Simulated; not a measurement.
# Ir3Nb, a composed functional: a self-consistent calculation at fixed positions

Program: an electronic-structure code (development build), plane waves with its own PAW datasets. The cell is a crystal's, with a point defect. It was generated, and needn't be a real material.

## Input

Lengths are in Å, energies in eV and positions fractional. Keys for the starting density, mixing and convergence are left out.

```yaml
crystal:
  lattice:
    - [3.708604, -0.047218, 0.01655]
    - [-0.047218, 3.864333, 0.001947]
    - [0.01655, 0.001947, 3.849982]
  atoms:
    - { symbol: Ir, position: [0.982843, 0.015393, 0.001805] }
    - { symbol: Ir, position: [0.999288, 0.521504, 0.472268] }
    - { symbol: Nb, position: [0.517048, 0.993406, 0.522287] }
    - { symbol: Ir, position: [0.527074, 0.453395, 0.97964] }
kpoints:
  mp_grid: { grid: [5, 5, 5], shift: [0.0, 0.0, 0.5] }
magnetization:
  spin_polarized: false
scf:
  occupations: { method: fermi_dirac, width: 0.0481 }
  lower_state_search: "off"
hamiltonian:
  pseudopotentials: { kind: paw }
  xc: { exchange: { rpbe: 0.87, pbe: 0.13 }, correlation: pbesol }
basis:
  ecutwfc: 420
```

## Result

- Free energy: -40453.3257 eV per cell, -10113.3314 eV per atom (its zero depends on the PAW datasets)
- Energy extrapolated to zero smearing: -40453.3190 eV per cell
- Valence electrons: 64
- k-points at the start of the run: 63
- Spin: not polarised

Electrons near each atom are the smooth valence density's integral over a sphere (radii in Å: Ir 1.40, Nb 1.40). The spheres may overlap, only waves up to 11 Å⁻¹ are summed, and the values aren't ionic charges.

| Atom | Electrons |
|---|---|
| Ir 1 | 16.56 |
| Ir 2 | 16.47 |
| Nb 3 | 11.95 |
| Ir 4 | 16.58 |

Long-wave Fourier components of the smooth valence density, as its integral over the cell times exp(-iG·r), in electrons:

| h k l | d, Å | Re | Im |
|---|---|---|---|
| 0 1 0 | 3.863 | -3.02 | -2.69 |
| 0 0 1 | 3.850 | 3.72 | 0.53 |
| 1 0 0 | 3.708 | 3.66 | 4.26 |
| 0 1 1 | 2.729 | 3.72 | -3.72 |
| 0 1 -1 | 2.725 | 2.70 | -6.12 |
| 1 -1 0 | 2.709 | 1.94 | -2.54 |
| 1 0 1 | 2.682 | -2.98 | -1.84 |
| 1 0 -1 | 2.659 | -2.42 | 5.30 |
| 1 1 0 | 2.642 | 2.88 | 2.73 |
| 1 -1 1 | 2.221 | 23.8 | -0.10 |
| 1 -1 -1 | 2.210 | 23.3 | -2.58 |
| 1 1 1 | 2.186 | 23.8 | 1.04 |
| 1 1 -1 | 2.171 | 23.6 | -1.53 |
| 0 2 0 | 1.932 | 18.1 | 0.77 |

This state isn't known to be the ground state.
